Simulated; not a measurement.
# Cu2P4Ho2, PBE: a self-consistent calculation at fixed positions

Program: an electronic-structure code (development build), plane waves with its own PAW datasets. The cell is strained, with displaced atoms. It was generated, and needn't be a real material.

## Input

Lengths are in Å, energies in eV and positions fractional. Keys for the starting density, mixing and convergence are left out.

```yaml
crystal:
  lattice:
    - [2.629981, 2.584387, -0.02305]
    - [2.670972, -2.625131, -0.052012]
    - [0.137297, -0.052656, -9.716638]
  atoms:
    - { symbol: Cu, position: [0.27294, 0.296745, 0.503255] }
    - { symbol: Cu, position: [0.770498, 0.707931, 0.493145] }
    - { symbol: P, position: [0.268681, 0.2543, 0.992843] }
    - { symbol: P, position: [0.735554, 0.745151, 0.006806] }
    - { symbol: Ho, position: [0.227114, 0.721959, 0.769332] }
    - { symbol: Ho, position: [0.756417, 0.274264, 0.240739] }
    - { symbol: P, position: [0.262062, 0.726345, 0.329755] }
    - { symbol: P, position: [0.730986, 0.245398, 0.646018] }
kpoints:
  mp_grid: { grid: [5, 5, 2], shift: [0.5, 0.0, 0.0] }
magnetization:
  spin_polarized: false
scf:
  occupations: { method: fermi_dirac }
  lower_state_search: "off"
hamiltonian:
  pseudopotentials: { kind: paw }
  xc: pbe
basis:
  ecutwfc: 420
```

## Result

- Free energy: -38912.9160 eV per cell, -4864.1145 eV per atom (its zero depends on the PAW datasets)
- Energy extrapolated to zero smearing: -38912.2810 eV per cell
- Valence electrons: 100
- k-points at the start of the run: 26
- Spin: not polarised

Electrons near each atom are the smooth valence density's integral over a sphere (radii in Å: Cu 1.40, P 1.39, Ho 1.40). The spheres may overlap, only waves up to 11 Å⁻¹ are summed, and the values aren't ionic charges.

| Atom | Electrons |
|---|---|
| Cu 1 | 19.04 |
| Cu 2 | 18.97 |
| P 3 | 4.45 |
| P 4 | 4.44 |
| Ho 5 | 19.03 |
| Ho 6 | 19.12 |
| P 7 | 4.78 |
| P 8 | 4.87 |

Long-wave Fourier components of the smooth valence density, as its integral over the cell times exp(-iG·r), in electrons:

| h k l | d, Å | Re | Im |
|---|---|---|---|
| 0 0 1 | 9.713 | -29.2 | -0.91 |
| 0 0 2 | 4.857 | 3.82 | 2.52 |
| 0 1 0 | 3.743 | -14.3 | 0.03 |
| 1 0 0 | 3.687 | 1.55 | 0.18 |
| 0 1 1 | 3.526 | -16.1 | 1.28 |
| 0 1 -1 | 3.461 | 32.1 | 0.99 |
| 1 0 1 | 3.461 | 26.9 | 0.08 |
| 1 0 -1 | 3.433 | -26.2 | -2.54 |
| 0 0 3 | 3.238 | -29.5 | 0.73 |
| 0 1 2 | 3.005 | -13.1 | -0.81 |
| 1 0 2 | 2.954 | 3.50 | 0.78 |
| 0 1 -2 | 2.926 | 5.58 | 0.73 |
| 1 0 -2 | 2.920 | -9.04 | -0.68 |
| 1 1 0 | 2.649 | -2.06 | 5.83 |

This state isn't known to be the ground state.
